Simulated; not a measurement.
# Rh4BaGaB4, PBE: a self-consistent calculation at fixed positions

Program: an electronic-structure code (development build), plane waves with its own PAW datasets. The cell is a crystal's, with a point defect. It was generated, and needn't be a real material.

## Input

Lengths are in Å, energies in eV and positions fractional. Keys for the starting density, mixing and convergence are left out.

```yaml
crystal:
  lattice:
    - [0.280003, 7.236349, 0.097072]
    - [3.733336, 0.140002, -0.03149]
    - [1.981912, 1.809352, -5.409416]
  atoms:
    - { symbol: Rh, position: [0.379861, 0.248103, 0.502431] }
    - { symbol: Rh, position: [0.854401, 0.246737, 0.50748] }
    - { symbol: Rh, position: [0.125646, 0.768731, 0.499159] }
    - { symbol: Rh, position: [0.627803, 0.781703, 0.47024] }
    - { symbol: Ba, position: [0.006978, 0.067945, 0.947968] }
    - { symbol: Ga, position: [0.487007, 0.981841, 0.986346] }
    - { symbol: B, position: [0.146797, 0.290866, 0.403977] }
    - { symbol: B, position: [0.666575, 0.288325, 0.373704] }
    - { symbol: B, position: [0.341818, 0.673867, 0.655575] }
    - { symbol: B, position: [0.818644, 0.662233, 0.637816] }
kpoints:
  mp_grid: { grid: [3, 5, 4], shift: [0.0, 0.0, 0.5] }
magnetization:
  spin_polarized: false
scf:
  occupations: { method: fermi_dirac }
  lower_state_search: "off"
hamiltonian:
  pseudopotentials: { kind: paw }
  xc: pbe
basis:
  ecutwfc: 420
```

## Result

- Free energy: -35964.8726 eV per cell, -3596.4873 eV per atom (its zero depends on the PAW datasets)
- Energy extrapolated to zero smearing: -35964.8089 eV per cell
- Valence electrons: 103
- k-points at the start of the run: 30
- Spin: not polarised

Electrons near each atom are the smooth valence density's integral over a sphere (radii in Å: Rh 1.40, Ba 1.40, Ga 1.40, B 1.15). The spheres may overlap, only waves up to 11 Å⁻¹ are summed, and the values aren't ionic charges.

| Atom | Electrons |
|---|---|
| Rh 1 | 17.23 |
| Rh 2 | 17.46 |
| Rh 3 | 17.21 |
| Rh 4 | 17.46 |
| Ba 5 | 7.51 |
| Ga 6 | 11.62 |
| B 7 | 3.72 |
| B 8 | 4.22 |
| B 9 | 3.27 |
| B 10 | 3.49 |

Long-wave Fourier components of the smooth valence density, as its integral over the cell times exp(-iG·r), in electrons:

| h k l | d, Å | Re | Im |
|---|---|---|---|
| 1 0 0 | 6.905 | -5.75 | 0.83 |
| 0 0 1 | 5.416 | -46.7 | 2.05 |
| 1 0 1 | 5.037 | -1.75 | 0.12 |
| 1 0 -1 | 3.760 | -6.28 | -4.76 |
| 0 1 1 | 3.542 | 10.1 | 1.52 |
| 0 1 0 | 3.503 | 15.5 | -1.41 |
| 2 0 0 | 3.453 | 7.92 | 0.52 |
| 2 0 1 | 3.397 | 11.2 | 3.68 |
| 1 1 1 | 3.378 | -6.24 | -3.43 |
| 1 -1 0 | 3.164 | -7.60 | 1.10 |
| 1 1 0 | 3.085 | -5.11 | -1.63 |
| 1 -1 -1 | 2.965 | -5.11 | 3.14 |
| 1 0 2 | 2.817 | -8.38 | -2.66 |
| 0 0 2 | 2.708 | 48.4 | 5.56 |

This state isn't known to be the ground state.
